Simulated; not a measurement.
# Ag4Cr8Br4, PBE: a self-consistent calculation at fixed positions

Program: an electronic-structure code (development build), plane waves with its own PAW datasets. The cell is disordered. It was generated, and needn't be a real material.

## Input

Lengths are in Å, energies in eV and positions fractional. Keys for the starting density, mixing and convergence are left out.

```yaml
crystal:
  lattice:
    - [7.866097, -0.205222, -0.597354]
    - [-0.591473, 6.964688, 0.490117]
    - [0.773592, -1.15223, 6.063936]
  atoms:
    - { symbol: Ag, position: [0.147046, 0.248401, 0.929668] }
    - { symbol: Ag, position: [0.775994, 0.343038, 0.972931] }
    - { symbol: Ag, position: [0.332107, 0.452603, 0.609807] }
    - { symbol: Ag, position: [0.93118, 0.168363, 0.300715] }
    - { symbol: Cr, position: [0.068471, 0.943367, 0.586651] }
    - { symbol: Cr, position: [0.567352, 0.736686, 0.441253] }
    - { symbol: Cr, position: [0.895267, 0.648018, 0.297552] }
    - { symbol: Cr, position: [0.421715, 0.816434, 0.871291] }
    - { symbol: Br, position: [0.758078, 0.824591, 0.956607] }
    - { symbol: Br, position: [0.225622, 0.613407, 0.186013] }
    - { symbol: Br, position: [0.747077, 0.043544, 0.652131] }
    - { symbol: Br, position: [0.08425, 0.881753, 0.039858] }
    - { symbol: Cr, position: [0.006262, 0.578656, 0.729846] }
    - { symbol: Cr, position: [0.449131, 0.353512, 0.173335] }
    - { symbol: Cr, position: [0.354385, 0.986089, 0.301196] }
    - { symbol: Cr, position: [0.682762, 0.388459, 0.536703] }
kpoints:
  mp_grid: { grid: [3, 3, 3], shift: [0.5, 0.0, 0.0] }
magnetization:
  spin_polarized: false
scf:
  occupations: { method: fermi_dirac }
  lower_state_search: "off"
hamiltonian:
  pseudopotentials: { kind: paw }
  xc: pbe
basis:
  ecutwfc: 420
```

## Result

- Free energy: -68491.9933 eV per cell, -4280.7496 eV per atom (its zero depends on the PAW datasets)
- Energy extrapolated to zero smearing: -68491.4174 eV per cell
- Valence electrons: 216
- k-points at the start of the run: 14
- Spin: not polarised

Electrons near each atom are the smooth valence density's integral over a sphere (radii in Å: Ag 1.40, Cr 1.40, Br 1.40). The spheres may overlap, only waves up to 11 Å⁻¹ are summed, and the values aren't ionic charges.

| Atom | Electrons |
|---|---|
| Ag 1 | 18.03 |
| Ag 2 | 18.04 |
| Ag 3 | 18.01 |
| Ag 4 | 17.99 |
| Cr 5 | 12.92 |
| Cr 6 | 12.92 |
| Cr 7 | 12.95 |
| Cr 8 | 12.80 |
| Br 9 | 6.13 |
| Br 10 | 6.16 |
| Br 11 | 6.17 |
| Br 12 | 6.28 |
| Cr 13 | 12.87 |
| Cr 14 | 12.86 |
| Cr 15 | 12.92 |
| Cr 16 | 12.86 |

Long-wave Fourier components of the smooth valence density, as its integral over the cell times exp(-iG·r), in electrons:

| h k l | d, Å | Re | Im |
|---|---|---|---|
| 1 0 0 | 7.832 | 13.4 | -2.86 |
| 0 1 0 | 6.909 | -17.1 | -13.0 |
| 0 0 1 | 6.166 | -6.03 | -4.27 |
| 1 -1 0 | 5.487 | 5.13 | 1.00 |
| 1 0 1 | 4.944 | 17.6 | -0.78 |
| 1 1 0 | 4.921 | 15.2 | -20.6 |
| 0 1 -1 | 4.905 | 7.63 | -5.47 |
| 1 0 -1 | 4.751 | -0.23 | -9.13 |
| 1 -1 1 | 4.380 | -26.0 | -2.35 |
| 0 1 1 | 4.346 | -3.23 | -30.4 |
| 1 1 -1 | 3.965 | -3.71 | -8.45 |
| 2 0 0 | 3.916 | 6.31 | 21.2 |
| 1 -1 -1 | 3.866 | -2.77 | 6.68 |
| 1 1 1 | 3.738 | -21.0 | -13.7 |

This state isn't known to be the ground state.
